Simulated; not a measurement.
# O2GaLi, r2SCAN: a self-consistent calculation at fixed positions

Program: an electronic-structure code (development build), plane waves with its own PAW datasets. The cell is strained, with displaced atoms. It was generated, and needn't be a real material.

## Input

Lengths are in Å, energies in eV and positions fractional. Keys for the starting density, mixing and convergence are left out.

```yaml
crystal:
  lattice:
    - [2.862057, 0.054282, -0.026525]
    - [-1.384019, 2.495709, -0.007709]
    - [-1.459292, 0.773701, 4.639563]
  atoms:
    - { symbol: O, position: [0.277324, 0.757303, 0.750674] }
    - { symbol: O, position: [0.756093, 0.241112, 0.257501] }
    - { symbol: Ga, position: [0.445535, 0.408199, 0.5167] }
    - { symbol: Li, position: [0.029598, 0.023023, 0.018209] }
kpoints:
  mp_grid: { grid: [7, 7, 4], shift: [0.5, 0.0, 0.0] }
magnetization:
  spin_polarized: false
scf:
  occupations: { method: fermi_dirac }
  lower_state_search: "off"
hamiltonian:
  pseudopotentials: { kind: paw }
  xc: r2scan
basis:
  ecutwfc: 500
```

## Result

- Free energy: -5135.6383 eV per cell, -1283.9096 eV per atom (its zero depends on the PAW datasets)
- Energy extrapolated to zero smearing: -5135.6383 eV per cell
- Valence electrons: 28
- k-points at the start of the run: 99
- Spin: not polarised

Electrons near each atom are the smooth valence density's integral over a sphere (radii in Å: O 0.95, Ga 1.40, Li 1.40). The spheres may overlap, only waves up to 11 Å⁻¹ are summed, and the values aren't ionic charges.

| Atom | Electrons |
|---|---|
| O 1 | 5.84 |
| O 2 | 5.80 |
| Ga 3 | 13.01 |
| Li 4 | 3.82 |

Long-wave Fourier components of the smooth valence density, as the integral over the cell of the density times exp(-iG·r), in electrons:

| h k l | d, Å | Re | Im |
|---|---|---|---|
| 0 0 1 | 4.632 | -8.57 | 0.83 |
| 0 1 0 | 2.488 | -4.71 | -4.66 |
| 1 0 0 | 2.477 | -6.48 | -2.97 |
| 1 -1 -1 | 2.415 | -5.94 | 1.14 |
| 1 0 -1 | 2.395 | 1.24 | 3.93 |
| 0 1 1 | 2.358 | 1.10 | 3.31 |
| 0 0 2 | 2.316 | 1.90 | -1.63 |
| 1 -1 0 | 2.304 | 1.90 | -1.07 |
| 0 1 -1 | 2.057 | 13.4 | 4.67 |
| 1 0 1 | 2.021 | 14.5 | 0.41 |
| 1 -1 -2 | 2.009 | 14.6 | -0.25 |
| 1 0 -2 | 1.893 | -3.63 | -3.51 |
| 0 1 2 | 1.852 | -4.86 | -2.93 |
| 1 -1 1 | 1.831 | -4.72 | 1.95 |

This state isn't known to be the ground state.
